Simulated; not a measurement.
# Ir4Se4Ce2, PBE: a self-consistent calculation at fixed positions

Program: an electronic-structure code (development build), plane waves with its own PAW datasets. The cell is a known structure type with other elements put in, at an estimated volume. It was generated, and needn't be a real material.

## Input

Lengths are in Å, energies in eV and positions fractional. Keys for the starting density, mixing and convergence are left out.

```yaml
crystal:
  lattice:
    - [0.0, 5.456342, 3.501623]
    - [0.0, -5.456342, 3.501623]
    - [6.192852, 0.0, -3.501623]
  atoms:
    - { symbol: Ir, position: [0.74566, 0.49566, 0.99132] }
    - { symbol: Ir, position: [0.00434, 0.75434, 0.50868] }
    - { symbol: Ir, position: [0.25434, 0.50434, 0.00868] }
    - { symbol: Ir, position: [0.99566, 0.24566, 0.49132] }
    - { symbol: Se, position: [0.697, 0.803, 0.25] }
    - { symbol: Se, position: [0.053, 0.447, 0.25] }
    - { symbol: Se, position: [0.303, 0.197, 0.75] }
    - { symbol: Se, position: [0.947, 0.553, 0.75] }
    - { symbol: Ce, position: [0.375, 0.125, 0.25] }
    - { symbol: Ce, position: [0.625, 0.875, 0.75] }
kpoints:
  mp_grid: { grid: [4, 4, 3], shift: [0.0, 0.0, 0.5] }
magnetization:
  spin_polarized: false
scf:
  occupations: { method: fermi_dirac }
  lower_state_search: "off"
hamiltonian:
  pseudopotentials: { kind: paw }
  xc: pbe
basis:
  ecutwfc: 420
```

## Result

- Free energy: -82768.9028 eV per cell, -8276.8903 eV per atom (its zero depends on the PAW datasets)
- Energy extrapolated to zero smearing: -82768.4554 eV per cell
- Valence electrons: 156
- k-points at the start of the run: 17
- Spin: not polarised

Electrons near each atom are the smooth valence density's integral over a sphere (radii in Å: Ir 1.40, Se 1.40, Ce 1.40). The spheres may overlap, only waves up to 11 Å⁻¹ are summed, and the values aren't ionic charges.

| Atom | Electrons |
|---|---|
| Ir 1 | 16.05 |
| Ir 2 | 16.05 |
| Ir 3 | 16.05 |
| Ir 4 | 16.05 |
| Se 5 | 15.33 |
| Se 6 | 15.33 |
| Se 7 | 15.33 |
| Se 8 | 15.33 |
| Ce 9 | 9.19 |
| Ce 10 | 9.19 |

Long-wave Fourier components of the smooth valence density, as its integral over the cell times exp(-iG·r), in electrons:

| h k l | d, Å | Re | Im |
|---|---|---|---|
| 0 1 0 | 5.322 | -32.9 | 0.00 |
| 0 1 -1 | 5.322 | -32.9 | 0.00 |
| 1 0 0 | 5.322 | 32.9 | 0.00 |
| 1 0 -1 | 5.322 | -32.9 | 0.00 |
| 1 -1 1 | 4.094 | 20.7 | 0.00 |
| 1 -1 -1 | 4.094 | -20.7 | 0.00 |
| 0 1 1 | 3.381 | -17.4 | 0.00 |
| 0 1 -2 | 3.381 | -17.4 | 0.00 |
| 1 0 1 | 3.381 | -17.4 | 0.00 |
| 1 0 -2 | 3.381 | 17.4 | 0.00 |
| 1 -2 0 | 3.124 | 17.3 | 0.00 |
| 1 -2 1 | 3.124 | -17.3 | 0.00 |
| 2 -1 0 | 3.124 | -17.3 | 0.00 |
| 2 -1 -1 | 3.124 | -17.3 | 0.00 |

This state isn't known to be the ground state.
